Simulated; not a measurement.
# F2, PBE: a self-consistent calculation at fixed positions

Program: an electronic-structure code (development build), plane waves with its own PAW datasets. The system is an isolated atom, molecule or cluster in a periodic box.

## Input

Lengths are in Å, energies in eV and positions fractional. Keys for the starting density, mixing and convergence are left out.

```yaml
crystal:
  lattice:
    - [10.483731, 0.0, 0.0]
    - [0.0, 8.451263, 0.0]
    - [0.0, 0.0, 7.712887]
  atoms:
    - { symbol: F, position: [0.385558, 0.889794, 0.499349] }
    - { symbol: F, position: [0.53145, 0.840055, 0.519152] }
kpoints:
  mp_grid: { grid: [1, 1, 1], shift: [0.0, 0.0, 0.0] }
magnetization:
  spin_polarized: false
scf:
  occupations: { method: fermi_dirac }
  lower_state_search: "off"
hamiltonian:
  pseudopotentials: { kind: paw }
  xc: pbe
basis:
  ecutwfc: 420
```

## Result

- Free energy: -1610.7907 eV per cell, -805.3954 eV per atom (its zero depends on the PAW datasets)
- Energy extrapolated to zero smearing: -1610.7905 eV per cell
- Valence electrons: 14
- k-points at the start of the run: 1
- Spin: not polarised

Electrons near each atom are the smooth valence density's integral over a sphere (radii in Å: F 0.96). The spheres may overlap, only waves up to 11 Å⁻¹ are summed, and the values aren't ionic charges.

| Atom | Electrons |
|---|---|
| F 1 | 6.39 |
| F 2 | 6.39 |

Long-wave Fourier components of the smooth valence density, as its integral over the cell times exp(-iG·r), in electrons:

| h k l | d, Å | Re | Im |
|---|---|---|---|
| 1 0 0 | 10.484 | -11.9 | -3.16 |
| 0 1 0 | 8.451 | 8.78 | 9.97 |
| 0 0 1 | 7.713 | -13.3 | 0.77 |
| 1 1 0 | 6.580 | -5.58 | -11.2 |
| 1 -1 0 | 6.580 | -8.96 | 5.97 |
| 1 0 1 | 6.213 | 11.1 | 2.28 |
| 1 0 -1 | 6.213 | 11.4 | 3.77 |
| 0 1 1 | 5.697 | -8.98 | -9.08 |
| 0 1 -1 | 5.697 | -7.72 | -9.87 |
| 2 0 0 | 5.242 | 6.74 | 3.87 |
| 1 1 1 | 5.006 | 5.81 | 10.2 |
| 1 1 -1 | 5.006 | 4.77 | 11.2 |
| 1 -1 1 | 5.006 | 7.84 | -5.91 |
| 1 -1 -1 | 5.006 | 9.23 | -5.41 |

This state isn't known to be the ground state.
